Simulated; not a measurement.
# Be8Co4, a composed functional: a self-consistent calculation at fixed positions

Program: an electronic-structure code (development build), plane waves with its own PAW datasets. The cell is a known structure type with other elements put in, then strained and with its atoms displaced. It was generated, and needn't be a real material.

## Input

Lengths are in Å, energies in eV and positions fractional. Keys for the starting density, mixing and convergence are left out.

```yaml
crystal:
  lattice:
    - [4.109309, 0.062225, 0.035592]
    - [-2.000766, 3.688275, -0.010046]
    - [0.05791, 0.014561, 6.811658]
  atoms:
    - { symbol: Be, position: [0.830434, 0.684102, 0.236213] }
    - { symbol: Be, position: [0.173953, 0.81217, 0.771544] }
    - { symbol: Be, position: [0.327322, 0.189925, 0.233962] }
    - { symbol: Be, position: [0.20786, 0.35232, 0.740227] }
    - { symbol: Be, position: [0.836924, 0.207126, 0.253176] }
    - { symbol: Be, position: [0.703862, 0.863636, 0.748731] }
    - { symbol: Be, position: [0.985928, 0.965916, 0.996952] }
    - { symbol: Be, position: [0.999792, 0.981226, 0.488522] }
    - { symbol: Co, position: [0.329717, 0.662574, 0.066485] }
    - { symbol: Co, position: [0.693758, 0.299982, 0.562233] }
    - { symbol: Co, position: [0.342301, 0.663021, 0.452036] }
    - { symbol: Co, position: [0.648847, 0.351448, 0.930936] }
kpoints:
  mp_grid: { grid: [5, 5, 3], shift: [0.5, 0.5, 0.0] }
magnetization:
  spin_polarized: false
scf:
  occupations: { method: fermi_dirac }
  lower_state_search: "off"
hamiltonian:
  pseudopotentials: { kind: paw }
  xc:
    exchange: { pbe: { weight: 1.0, kappa: 0.955, mu: 0.1569 } }
    correlation: pbesol
basis:
  ecutwfc: 420
```

## Result

- Free energy: -21164.2017 eV per cell, -1763.6835 eV per atom (its zero depends on the PAW datasets)
- Energy extrapolated to zero smearing: -21164.0265 eV per cell
- Valence electrons: 84
- k-points at the start of the run: 38
- Spin: not polarised

Electrons near each atom are the smooth valence density's integral over a sphere (radii in Å: Be 1.31, Co 1.39). The spheres may overlap, only waves up to 11 Å⁻¹ are summed, and the values aren't ionic charges.

| Atom | Electrons |
|---|---|
| Be 1 | 2.61 |
| Be 2 | 2.61 |
| Be 3 | 2.55 |
| Be 4 | 2.54 |
| Be 5 | 2.53 |
| Be 6 | 2.63 |
| Be 7 | 2.62 |
| Be 8 | 2.48 |
| Co 9 | 17.00 |
| Co 10 | 16.96 |
| Co 11 | 16.93 |
| Co 12 | 16.98 |

Long-wave Fourier components of the smooth valence density, as its integral over the cell times exp(-iG·r), in electrons:

| h k l | d, Å | Re | Im |
|---|---|---|---|
| 0 0 1 | 6.811 | -0.53 | 1.49 |
| 0 1 0 | 3.718 | -24.4 | -0.40 |
| 1 0 0 | 3.641 | -24.3 | 0.45 |
| 1 -1 0 | 3.551 | -24.6 | 2.49 |
| 0 0 2 | 3.405 | 34.8 | -1.60 |
| 0 1 1 | 3.269 | 12.6 | 1.85 |
| 0 1 -1 | 3.258 | -18.7 | 1.64 |
| 1 0 1 | 3.234 | -17.4 | -2.32 |
| 1 0 -1 | 3.189 | 13.9 | -1.41 |
| 1 -1 1 | 3.166 | 20.5 | -6.34 |
| 1 -1 -1 | 3.132 | -9.58 | -3.71 |
| 0 1 2 | 2.516 | -14.4 | -0.40 |
| 1 0 2 | 2.509 | -17.0 | -2.74 |
| 0 1 -2 | 2.506 | -16.1 | 2.59 |

This state isn't known to be the ground state.
